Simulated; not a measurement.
# GdPd3N, a composed functional: a self-consistent calculation at fixed positions

Program: an electronic-structure code (development build), plane waves with its own PAW datasets. The cell is a known structure type with other elements put in, then strained and with its atoms displaced. It was generated, and needn't be a real material.

## Input

Lengths are in Å, energies in eV and positions fractional. Keys for the starting density, mixing and convergence are left out.

```yaml
crystal:
  lattice:
    - [4.16739, -0.011538, -0.043652]
    - [-0.011538, 4.224573, 0.020627]
    - [-0.043652, 0.020627, 4.104707]
  atoms:
    - { symbol: Gd, position: [0.955697, 0.974855, 0.983796], spin: 7.0 }
    - { symbol: Pd, position: [0.474161, 0.461598, 0.999061], spin: 1.0 }
    - { symbol: Pd, position: [0.050916, 0.502179, 0.468446], spin: 1.0 }
    - { symbol: Pd, position: [0.469801, 0.03101, 0.527446], spin: 1.0 }
    - { symbol: "N", position: [0.454297, 0.511266, 0.467328], spin: 0.0 }
kpoints:
  mp_grid: { grid: [3, 3, 3], shift: [0, 0, 0] }
magnetization:
  spin_polarized: true
scf:
  occupations: { method: gaussian, width: 0.0431 }
hamiltonian:
  pseudopotentials: { kind: paw }
  xc:
    exchange: pbe
    correlation: pbe
    exx: { coeff: 0.188, omega: 0.221 }
basis:
  ecutwfc: 420
```

## Result

The hybrid ran on the mesh above. Its free energy and density were then corrected to a 4×4×5 mesh, by adding the change that a PBE run showed between the two meshes.

- Free energy: -30641.6927 eV per cell, -6128.3385 eV per atom (its zero depends on the PAW datasets)
- Valence electrons: 77
- k-points at the start of the run: 14
- Spin: collinear
- Total spin moment of the cell: about 7.0 μB

Electrons near each atom are the smooth valence density's integral over a sphere (radii in Å: Gd 1.40, Pd 1.40, N 1.02). The spheres may overlap, only waves up to 11 Å⁻¹ are summed, and the values aren't ionic charges. The spin moments are the program's own, from other spheres that don't overlap.

| Atom | Electrons | Spin moment, μB |
|---|---|---|
| Gd 1 | 15.80 | 7.00 |
| Pd 2 | 17.80 | -0.04 |
| Pd 3 | 18.21 | -0.03 |
| Pd 4 | 17.69 | -0.04 |
| N 5 | 5.33 | -0.03 |

Long-wave Fourier components of the smooth valence density, as its integral over the cell times exp(-iG·r), in electrons:

| h k l | d, Å | Re | Im |
|---|---|---|---|
| 0 1 0 | 4.224 | -5.19 | -3.64 |
| 1 0 0 | 4.167 | -5.82 | -7.00 |
| 0 0 1 | 4.104 | -4.63 | 0.25 |
| 1 -1 0 | 2.974 | 3.01 | 0.60 |
| 1 1 0 | 2.959 | 0.61 | 13.4 |
| 0 1 1 | 2.958 | 2.43 | 6.50 |
| 1 0 -1 | 2.955 | 2.70 | 10.1 |
| 0 1 -1 | 2.929 | 1.78 | -5.24 |
| 1 0 1 | 2.893 | 1.03 | 4.89 |
| 1 -1 -1 | 2.434 | 31.7 | -0.63 |
| 1 1 -1 | 2.409 | 31.4 | 3.18 |
| 1 1 1 | 2.391 | 31.8 | 3.94 |
| 1 -1 1 | 2.384 | 33.5 | 0.63 |
| 0 2 0 | 2.112 | 31.4 | 2.23 |

This state isn't known to be the ground state.
